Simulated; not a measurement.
# Mo2Al2B2, PBE: a self-consistent calculation at fixed positions

Program: an electronic-structure code (development build), plane waves with its own PAW datasets. The cell matches entry 4343331 of the Crystallography Open Database, at 0.981 times its volume per atom.

## Input

Lengths are in Å, energies in eV and positions fractional. Keys for the starting density, mixing and convergence are left out.

```yaml
crystal:
  lattice:
    - [3.178755, 0.0, 0.0]
    - [1.589377, -6.917496, 0.0]
    - [0.0, 0.0, -3.074409]
  atoms:
    - { symbol: Mo, position: [0.41052, 0.17896, 0.75] }
    - { symbol: Mo, position: [0.58948, 0.82104, 0.25] }
    - { symbol: Al, position: [0.19849, 0.60302, 0.75] }
    - { symbol: Al, position: [0.80151, 0.39698, 0.25] }
    - { symbol: B, position: [0.9662, 0.0676, 0.25] }
    - { symbol: B, position: [0.0338, 0.9324, 0.75] }
kpoints:
  mp_grid: { grid: [6, 3, 6], shift: [0.0, 0.0, 0.0] }
magnetization:
  spin_polarized: false
scf:
  occupations: { method: gaussian, width: 0.0537 }
  lower_state_search: "off"
hamiltonian:
  pseudopotentials: { kind: paw }
  xc: pbe
basis:
  ecutwfc: 420
```

## Result

- Free energy: -11301.5105 eV per cell, -1883.5851 eV per atom (its zero depends on the PAW datasets)
- Energy extrapolated to zero smearing: -11301.5098 eV per cell
- Valence electrons: 40
- k-points at the start of the run: 40
- Spin: not polarised

Electrons near each atom are the smooth valence density's integral over a sphere (radii in Å: Mo 1.40, Al 1.40, B 1.15). The spheres may overlap, only waves up to 11 Å⁻¹ are summed, and the values aren't ionic charges.

| Atom | Electrons |
|---|---|
| Mo 1 | 13.08 |
| Mo 2 | 13.08 |
| Al 3 | 2.62 |
| Al 4 | 2.62 |
| B 5 | 3.37 |
| B 6 | 3.37 |

Long-wave Fourier components of the smooth valence density, as its integral over the cell times exp(-iG·r), in electrons:

| h k l | d, Å | Re | Im |
|---|---|---|---|
| 0 1 0 | 6.918 | 11.8 | 0.00 |
| 0 2 0 | 3.459 | -8.45 | 0.00 |
| 1 0 0 | 3.098 | -10.3 | 0.00 |
| 1 1 0 | 3.098 | -10.3 | 0.00 |
| 0 1 1 | 2.809 | 11.5 | 0.00 |
| 0 1 -1 | 2.809 | -11.5 | 0.00 |
| 1 2 0 | 2.617 | 2.92 | 0.00 |
| 1 -1 0 | 2.617 | 2.92 | 0.00 |
| 0 3 0 | 2.306 | -10.1 | 0.00 |
| 0 2 1 | 2.298 | 7.29 | 0.00 |
| 0 2 -1 | 2.298 | -7.29 | 0.00 |
| 1 0 1 | 2.182 | 5.60 | 0.00 |
| 1 0 -1 | 2.182 | -5.60 | 0.00 |
| 1 1 1 | 2.182 | -5.60 | 0.00 |

This state isn't known to be the ground state.
